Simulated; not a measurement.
# HgS4Ce, a composed functional: a self-consistent calculation at fixed positions

Program: an electronic-structure code (development build), plane waves with its own PAW datasets. The cell is a known structure type with other elements put in, at an estimated volume. It was generated, and needn't be a real material.

## Input

Lengths are in Å, energies in eV and positions fractional. Keys for the starting density, mixing and convergence are left out.

```yaml
crystal:
  lattice:
    - [0.0, 0.0, 4.450606]
    - [5.899879, -5.899879, 2.225303]
    - [5.899879, 5.899879, -2.225303]
  atoms:
    - { symbol: Hg, position: [0.0, 0.0, 0.0] }
    - { symbol: S, position: [0.424, 0.014, 0.282] }
    - { symbol: S, position: [0.562, 0.282, 0.986] }
    - { symbol: S, position: [0.156, 0.986, 0.718] }
    - { symbol: S, position: [0.858, 0.718, 0.014] }
    - { symbol: Ce, position: [0.75, 0.5, 0.5] }
kpoints:
  mp_grid: { grid: [4, 2, 2], shift: [0.0, 0.0, 0.0] }
magnetization:
  spin_polarized: false
scf:
  occupations: { method: fermi_dirac }
  lower_state_search: standard
hamiltonian:
  pseudopotentials: { kind: paw }
  xc: { exchange: r2scan, correlation: pbe }
basis:
  ecutwfc: 500
```

## Result

- Free energy: -24028.4756 eV per cell, -4004.7459 eV per atom (its zero depends on the PAW datasets)
- Energy extrapolated to zero smearing: -24028.0524 eV per cell
- Valence electrons: 56
- k-points at the start of the run: 12
- Spin: not polarised

Electrons near each atom are the smooth valence density's integral over a sphere (radii in Å: Hg 1.40, S 1.32, Ce 1.40). The spheres may overlap, only waves up to 11 Å⁻¹ are summed, and the values aren't ionic charges.

| Atom | Electrons |
|---|---|
| Hg 1 | 18.38 |
| S 2 | 4.90 |
| S 3 | 4.90 |
| S 4 | 4.90 |
| S 5 | 4.90 |
| Ce 6 | 9.13 |

Long-wave Fourier components of the smooth valence density, as its integral over the cell times exp(-iG·r), in electrons:

| h k l | d, Å | Re | Im |
|---|---|---|---|
| 0 0 1 | 8.344 | 17.5 | 0.00 |
| 0 1 0 | 8.344 | 17.5 | 0.00 |
| 0 1 1 | 5.900 | 21.9 | 0.00 |
| 0 1 -1 | 5.900 | 21.9 | 0.00 |
| 0 0 2 | 4.172 | 22.7 | 0.00 |
| 0 2 0 | 4.172 | 22.7 | 0.00 |
| 1 0 0 | 4.164 | 12.9 | 5.95 |
| 1 0 -1 | 4.164 | 12.9 | -5.95 |
| 1 1 0 | 4.164 | 12.9 | -5.95 |
| 1 1 -1 | 4.164 | 12.9 | 5.95 |
| 0 1 2 | 3.731 | 1.68 | 0.00 |
| 0 1 -2 | 3.731 | -1.13 | 0.00 |
| 0 2 1 | 3.731 | -1.14 | 0.00 |
| 0 2 -1 | 3.731 | 1.68 | 0.00 |

This state isn't known to be the ground state.
